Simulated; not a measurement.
# O6W2, r2SCAN with spin-orbit coupling: a self-consistent calculation at fixed positions

Program: an electronic-structure code (development build), plane waves with its own PAW datasets. The cell matches entry 1521534 of the Crystallography Open Database, at 1.000 times its volume per atom.

## Input

Lengths are in Å, energies in eV and positions fractional. Keys for the starting density, mixing and convergence are left out.

```yaml
crystal:
  lattice:
    - [5.558, 0.0, 0.0]
    - [0.0, 5.558, 0.0]
    - [0.0, 0.0, 3.745]
  atoms:
    - { symbol: O, position: [0.25, 0.25, 0.478] }
    - { symbol: O, position: [0.75, 0.75, 0.522] }
    - { symbol: W, position: [0.25, 0.25, 0.9271], spin: 1, spin_axis: [0.0, 0.0, 1.0] }
    - { symbol: W, position: [0.75, 0.75, 0.0729], spin: 1, spin_axis: [0.0, 0.0, 1.0] }
    - { symbol: O, position: [0.0, 0.0, 0.0] }
    - { symbol: O, position: [0.5, 0.0, 0.0] }
    - { symbol: O, position: [0.5, 0.5, 0.0] }
    - { symbol: O, position: [0.0, 0.5, 0.0] }
kpoints:
  mp_grid: { grid: [3, 3, 5], shift: [0.0, 0.0, 0.0] }
magnetization:
  noncollinear: true
  spin_orbit: true
scf:
  occupations: { method: fermi_dirac, width: 0.0644 }
hamiltonian:
  pseudopotentials: { kind: paw_fr }
  xc: r2scan
basis:
  ecutwfc: 500
```

## Result

- Free energy: -24158.9411 eV per cell, -3019.8676 eV per atom (its zero depends on the PAW datasets)
- Energy extrapolated to zero smearing: -24158.9404 eV per cell
- Valence electrons: 64
- k-points at the start of the run: 9
- Spin: spinor wavefunctions, with every site's spin moment under 0.01 μB

Electrons near each atom are the smooth valence density's integral over a sphere (radii in Å: O 0.95, W 1.40). The spheres may overlap, only waves up to 11 Å⁻¹ are summed, and the values aren't ionic charges.

| Atom | Electrons |
|---|---|
| O 1 | 5.95 |
| O 2 | 5.95 |
| W 3 | 13.38 |
| W 4 | 13.38 |
| O 5 | 5.73 |
| O 6 | 5.73 |
| O 7 | 5.73 |
| O 8 | 5.73 |

Long-wave Fourier components of the smooth valence density, as its integral over the cell times exp(-iG·r), in electrons:

| h k l | d, Å | Re | Im |
|---|---|---|---|
| 1 1 0 | 3.930 | -27.9 | 0.00 |
| 1 -1 0 | 3.930 | 27.9 | 0.00 |
| 0 0 1 | 3.745 | 25.6 | 0.00 |
| 0 1 1 | 3.106 | 5.29 | 0.00 |
| 0 1 -1 | 3.106 | -5.29 | 0.00 |
| 1 0 1 | 3.106 | 5.29 | 0.00 |
| 1 0 -1 | 3.106 | -5.29 | 0.00 |
| 0 2 0 | 2.779 | -4.38 | 0.00 |
| 2 0 0 | 2.779 | -4.38 | 0.00 |
| 1 1 1 | 2.711 | -2.93 | 0.00 |
| 1 1 -1 | 2.711 | -2.93 | 0.00 |
| 1 -1 1 | 2.711 | 2.93 | 0.00 |
| 1 -1 -1 | 2.711 | 2.93 | 0.00 |
| 0 2 1 | 2.232 | 12.2 | 0.00 |

This state isn't known to be the ground state.
